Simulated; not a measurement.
# Ga4Zr2, r2SCAN: a self-consistent calculation at fixed positions

Program: an electronic-structure code (development build), plane waves with its own PAW datasets. The cell is strained, with displaced atoms. It was generated, and needn't be a real material.

## Input

Lengths are in Å, energies in eV and positions fractional. Keys for the starting density, mixing and convergence are left out.

```yaml
crystal:
  lattice:
    - [-0.005013, 4.087764, -0.034232]
    - [6.538636, -2.051974, -0.096201]
    - [0.072469, 0.035338, -4.156319]
  atoms:
    - { symbol: Ga, position: [0.993801, 0.999562, 0.962603] }
    - { symbol: Ga, position: [0.132301, 0.349464, 0.517298] }
    - { symbol: Ga, position: [0.844611, 0.651142, 0.50826] }
    - { symbol: Ga, position: [0.496733, 0.000893, 0.534131] }
    - { symbol: Zr, position: [0.405328, 0.705066, 0.95539] }
    - { symbol: Zr, position: [0.689697, 0.299362, 0.021753] }
kpoints:
  mp_grid: { grid: [5, 3, 4], shift: [0.5, 0.0, 0.5] }
magnetization:
  spin_polarized: false
scf:
  occupations: { method: fermi_dirac }
  lower_state_search: "off"
hamiltonian:
  pseudopotentials: { kind: paw }
  xc: r2scan
basis:
  ecutwfc: 500
```

## Result

- Free energy: -23553.8022 eV per cell, -3925.6337 eV per atom (its zero depends on the PAW datasets)
- Energy extrapolated to zero smearing: -23553.7715 eV per cell
- Valence electrons: 76
- k-points at the start of the run: 30
- Spin: not polarised

Electrons near each atom are the smooth valence density's integral over a sphere (radii in Å: Ga 1.40, Zr 1.40). The spheres may overlap, only waves up to 11 Å⁻¹ are summed, and the values aren't ionic charges.

| Atom | Electrons |
|---|---|
| Ga 1 | 12.18 |
| Ga 2 | 12.14 |
| Ga 3 | 12.12 |
| Ga 4 | 12.20 |
| Zr 5 | 10.11 |
| Zr 6 | 10.06 |

Long-wave Fourier components of the smooth valence density, as its integral over the cell times exp(-iG·r), in electrons:

| h k l | d, Å | Re | Im |
|---|---|---|---|
| 0 1 0 | 6.533 | 3.96 | 0.08 |
| 0 0 1 | 4.154 | -5.36 | 7.54 |
| 1 -1 0 | 3.904 | -2.59 | 3.01 |
| 1 0 0 | 3.898 | 3.54 | 3.98 |
| 0 1 1 | 3.562 | 5.10 | 3.08 |
| 0 1 -1 | 3.451 | 9.79 | -3.29 |
| 0 2 0 | 3.267 | 2.14 | 0.28 |
| 1 -2 0 | 2.985 | -6.41 | -4.30 |
| 1 1 0 | 2.976 | -7.94 | -4.40 |
| 1 0 1 | 2.881 | 1.81 | 1.88 |
| 1 -1 1 | 2.853 | 4.05 | 2.43 |
| 1 -1 -1 | 2.837 | 9.03 | 1.16 |
| 1 0 -1 | 2.805 | -1.71 | 1.70 |
| 0 2 1 | 2.612 | -1.98 | 3.14 |

This state isn't known to be the ground state.
